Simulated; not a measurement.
# Li4Eu4O8, PBE: a self-consistent calculation at fixed positions

Program: an electronic-structure code (development build), plane waves with its own PAW datasets. The cell is a slab in vacuum. It was generated, and needn't be a real material.

## Input

Lengths are in Å, energies in eV and positions fractional. Keys for the starting density, mixing and convergence are left out.

```yaml
crystal:
  lattice:
    - [6.393783, 0.0, 0.0]
    - [-0.22404, -6.504694, 0.0]
    - [0.0, 0.0, 18.162034]
  atoms:
    - { symbol: Li, position: [0.92512, 0.632129, 0.029178] }
    - { symbol: Li, position: [0.216243, 0.162517, 0.178814] }
    - { symbol: Li, position: [0.700756, 0.376309, 0.183504] }
    - { symbol: Li, position: [0.442411, 0.86813, 0.041882] }
    - { symbol: Eu, position: [0.936237, 0.129193, 0.035179] }
    - { symbol: Eu, position: [0.185409, 0.629315, 0.185569] }
    - { symbol: Eu, position: [0.704428, 0.883403, 0.186955] }
    - { symbol: Eu, position: [0.447095, 0.385172, 0.044282] }
    - { symbol: O, position: [0.778788, 0.166521, 0.262504] }
    - { symbol: O, position: [0.893261, 0.670781, 0.25287] }
    - { symbol: O, position: [0.391489, 0.867487, 0.261135] }
    - { symbol: O, position: [0.273903, 0.379552, 0.256403] }
    - { symbol: O, position: [0.600956, 0.143982, 0.098771] }
    - { symbol: O, position: [0.558704, 0.631733, 0.120419] }
    - { symbol: O, position: [0.034317, 0.924374, 0.126228] }
    - { symbol: O, position: [0.103735, 0.3943, 0.100972] }
kpoints:
  mp_grid: { grid: [3, 3, 1], shift: [0.0, 0.0, 0.0] }
magnetization:
  spin_polarized: false
scf:
  occupations: { method: fermi_dirac }
  lower_state_search: "off"
hamiltonian:
  pseudopotentials: { kind: paw }
  xc: pbe
basis:
  ecutwfc: 420
```

## Result

- Free energy: -40404.5077 eV per cell, -2525.2817 eV per atom (its zero depends on the PAW datasets)
- Energy extrapolated to zero smearing: -40403.0045 eV per cell
- Valence electrons: 128
- k-points at the start of the run: 5
- Spin: not polarised

Electrons near each atom are the smooth valence density's integral over a sphere (radii in Å: Li 1.40, Eu 1.40, O 0.95). The spheres may overlap, only waves up to 11 Å⁻¹ are summed, and the values aren't ionic charges.

| Atom | Electrons |
|---|---|
| Li 1 | 2.43 |
| Li 2 | 2.86 |
| Li 3 | 2.75 |
| Li 4 | 2.55 |
| Eu 5 | 14.86 |
| Eu 6 | 14.90 |
| Eu 7 | 14.87 |
| Eu 8 | 14.98 |
| O 9 | 5.33 |
| O 10 | 5.47 |
| O 11 | 5.36 |
| O 12 | 5.40 |
| O 13 | 5.65 |
| O 14 | 5.63 |
| O 15 | 5.61 |
| O 16 | 5.63 |

Long-wave Fourier components of the smooth valence density, as the integral over the cell of the density times exp(-iG·r), in electrons:

| h k l | d, Å | Re | Im |
|---|---|---|---|
| 0 0 1 | 18.162 | 69.9 | -84.9 |
| 0 0 2 | 9.081 | -12.6 | -64.1 |
| 0 1 0 | 6.505 | -0.52 | -0.89 |
| 1 0 0 | 6.390 | 1.32 | 2.36 |
| 0 1 1 | 6.124 | 10.1 | -10.7 |
| 0 1 -1 | 6.124 | -12.0 | -11.0 |
| 0 0 3 | 6.054 | -14.2 | -7.77 |
| 1 0 1 | 6.028 | 1.31 | 1.02 |
| 1 0 -1 | 6.028 | -0.33 | 2.61 |
| 0 1 2 | 5.288 | 1.88 | -25.5 |
| 0 1 -2 | 5.288 | -3.63 | -28.0 |
| 1 0 2 | 5.226 | -0.51 | 1.16 |
| 1 0 -2 | 5.226 | -1.81 | 0.86 |
| 1 -1 0 | 4.639 | 6.58 | 24.2 |

This state isn't known to be the ground state. Spin polarisation was switched off, and a magnetic state may lie much lower.
